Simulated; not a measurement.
# Ni3Al3Tb3, PBE: a self-consistent calculation at fixed positions

Program: an electronic-structure code (development build), plane waves with its own PAW datasets. The cell is a slab in vacuum. It was generated, and needn't be a real material.

## Input

Lengths are in Å, energies in eV and positions fractional. Keys for the starting density, mixing and convergence are left out.

```yaml
crystal:
  lattice:
    - [6.75863, 0.0, 0.0]
    - [0.051206, 3.930619, 0.0]
    - [0.0, 0.0, 13.460665]
  atoms:
    - { symbol: Ni, position: [0.54204, 0.495498, 0.361553] }
    - { symbol: Al, position: [0.933563, 0.995991, 0.052421] }
    - { symbol: Al, position: [0.438569, 0.021454, 0.285462] }
    - { symbol: Al, position: [0.780677, 0.998322, 0.388177] }
    - { symbol: Ni, position: [0.578555, 0.000837, 0.086375] }
    - { symbol: Ni, position: [0.059052, 0.97296, 0.228987] }
    - { symbol: Tb, position: [0.810165, 0.472102, 0.190058] }
    - { symbol: Tb, position: [0.289396, 0.457543, 0.15505] }
    - { symbol: Tb, position: [0.126899, 0.488645, 0.403191] }
kpoints:
  mp_grid: { grid: [3, 5, 1], shift: [0.5, 0.5, 0.0] }
magnetization:
  spin_polarized: false
scf:
  occupations: { method: fermi_dirac }
  lower_state_search: "off"
hamiltonian:
  pseudopotentials: { kind: paw }
  xc: pbe
basis:
  ecutwfc: 420
```

## Result

- Free energy: -48946.9453 eV per cell, -5438.5495 eV per atom (its zero depends on the PAW datasets)
- Energy extrapolated to zero smearing: -48945.7100 eV per cell
- Valence electrons: 120
- k-points at the start of the run: 8
- Spin: not polarised

Electrons near each atom are the smooth valence density's integral over a sphere (radii in Å: Ni 1.38, Al 1.40, Tb 1.40). The spheres may overlap, only waves up to 11 Å⁻¹ are summed, and the values aren't ionic charges.

| Atom | Electrons |
|---|---|
| Ni 1 | 17.72 |
| Al 2 | 2.01 |
| Al 3 | 2.41 |
| Al 4 | 2.02 |
| Ni 5 | 17.43 |
| Ni 6 | 17.81 |
| Tb 7 | 17.08 |
| Tb 8 | 17.05 |
| Tb 9 | 16.87 |

Long-wave Fourier components of the smooth valence density, as its integral over the cell times exp(-iG·r), in electrons:

| h k l | d, Å | Re | Im |
|---|---|---|---|
| 0 0 1 | 13.461 | 8.03 | -88.6 |
| 1 0 0 | 6.758 | -1.35 | -3.97 |
| 0 0 2 | 6.730 | -24.1 | -12.2 |
| 1 0 1 | 6.040 | -11.1 | 5.39 |
| 1 0 -1 | 6.040 | -4.09 | 12.2 |
| 1 0 2 | 4.769 | -8.49 | 3.05 |
| 1 0 -2 | 4.769 | -21.4 | -0.26 |
| 0 0 3 | 4.487 | -15.0 | -21.6 |
| 0 1 0 | 3.931 | -22.4 | -5.19 |
| 0 1 1 | 3.773 | 19.3 | 16.4 |
| 0 1 -1 | 3.773 | 26.8 | -19.5 |
| 1 0 3 | 3.738 | -17.8 | 29.5 |
| 1 0 -3 | 3.738 | -14.0 | -20.6 |
| 1 1 0 | 3.417 | 3.20 | 10.2 |

This state isn't known to be the ground state.
